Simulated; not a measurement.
# Rb2AuBrO2, PBE: a self-consistent calculation at fixed positions

Program: an electronic-structure code (development build), plane waves with its own PAW datasets. The cell is a known structure type with other elements put in, at an estimated volume. It was generated, and needn't be a real material.

## Input

Lengths are in Å, energies in eV and positions fractional. Keys for the starting density, mixing and convergence are left out.

```yaml
crystal:
  lattice:
    - [4.427911, 0.0, 0.0]
    - [-2.213956, 3.834689, 0.0]
    - [-2.213956, 1.27823, 10.142162]
  atoms:
    - { symbol: Rb, position: [0.7475, 0.2525, 0.2425] }
    - { symbol: Rb, position: [0.2525, 0.7475, 0.7575] }
    - { symbol: Au, position: [0.5, 0.5, 0.5] }
    - { symbol: Br, position: [0.0, 0.0, 0.0] }
    - { symbol: O, position: [0.439, 0.561, 0.317] }
    - { symbol: O, position: [0.561, 0.439, 0.683] }
kpoints:
  mp_grid: { grid: [5, 5, 2], shift: [0.5, 0.5, 0.0] }
magnetization:
  spin_polarized: false
scf:
  occupations: { method: fermi_dirac }
  lower_state_search: "off"
hamiltonian:
  pseudopotentials: { kind: paw }
  xc: pbe
basis:
  ecutwfc: 420
```

## Result

- Free energy: -23601.9256 eV per cell, -3933.6543 eV per atom (its zero depends on the PAW datasets)
- Energy extrapolated to zero smearing: -23601.7706 eV per cell
- Valence electrons: 56
- k-points at the start of the run: 18
- Spin: not polarised

Electrons near each atom are the smooth valence density's integral over a sphere (radii in Å: Rb 1.40, Au 1.40, Br 1.40, O 0.95). The spheres may overlap, only waves up to 11 Å⁻¹ are summed, and the values aren't ionic charges.

| Atom | Electrons |
|---|---|
| Rb 1 | 7.50 |
| Rb 2 | 7.50 |
| Au 3 | 18.30 |
| Br 4 | 6.01 |
| O 5 | 5.58 |
| O 6 | 5.58 |

Long-wave Fourier components of the smooth valence density, as its integral over the cell times exp(-iG·r), in electrons:

| h k l | d, Å | Re | Im |
|---|---|---|---|
| 0 0 1 | 10.142 | -15.5 | 0.00 |
| 0 0 2 | 5.071 | 0.59 | 0.00 |
| 0 1 0 | 3.805 | -19.2 | 0.00 |
| 1 0 0 | 3.805 | -19.2 | 0.00 |
| 1 -1 -1 | 3.805 | -19.2 | 0.00 |
| 0 1 1 | 3.718 | 14.2 | 0.00 |
| 1 0 -1 | 3.718 | 14.2 | 0.00 |
| 1 -1 0 | 3.718 | 14.2 | 0.00 |
| 0 1 -1 | 3.424 | 26.5 | 0.00 |
| 1 0 1 | 3.424 | 26.5 | 0.00 |
| 1 -1 -2 | 3.424 | 26.5 | 0.00 |
| 0 0 3 | 3.381 | -1.59 | 0.00 |
| 0 1 2 | 3.244 | -6.55 | 0.00 |
| 1 -1 1 | 3.244 | -6.55 | 0.00 |

This state isn't known to be the ground state.
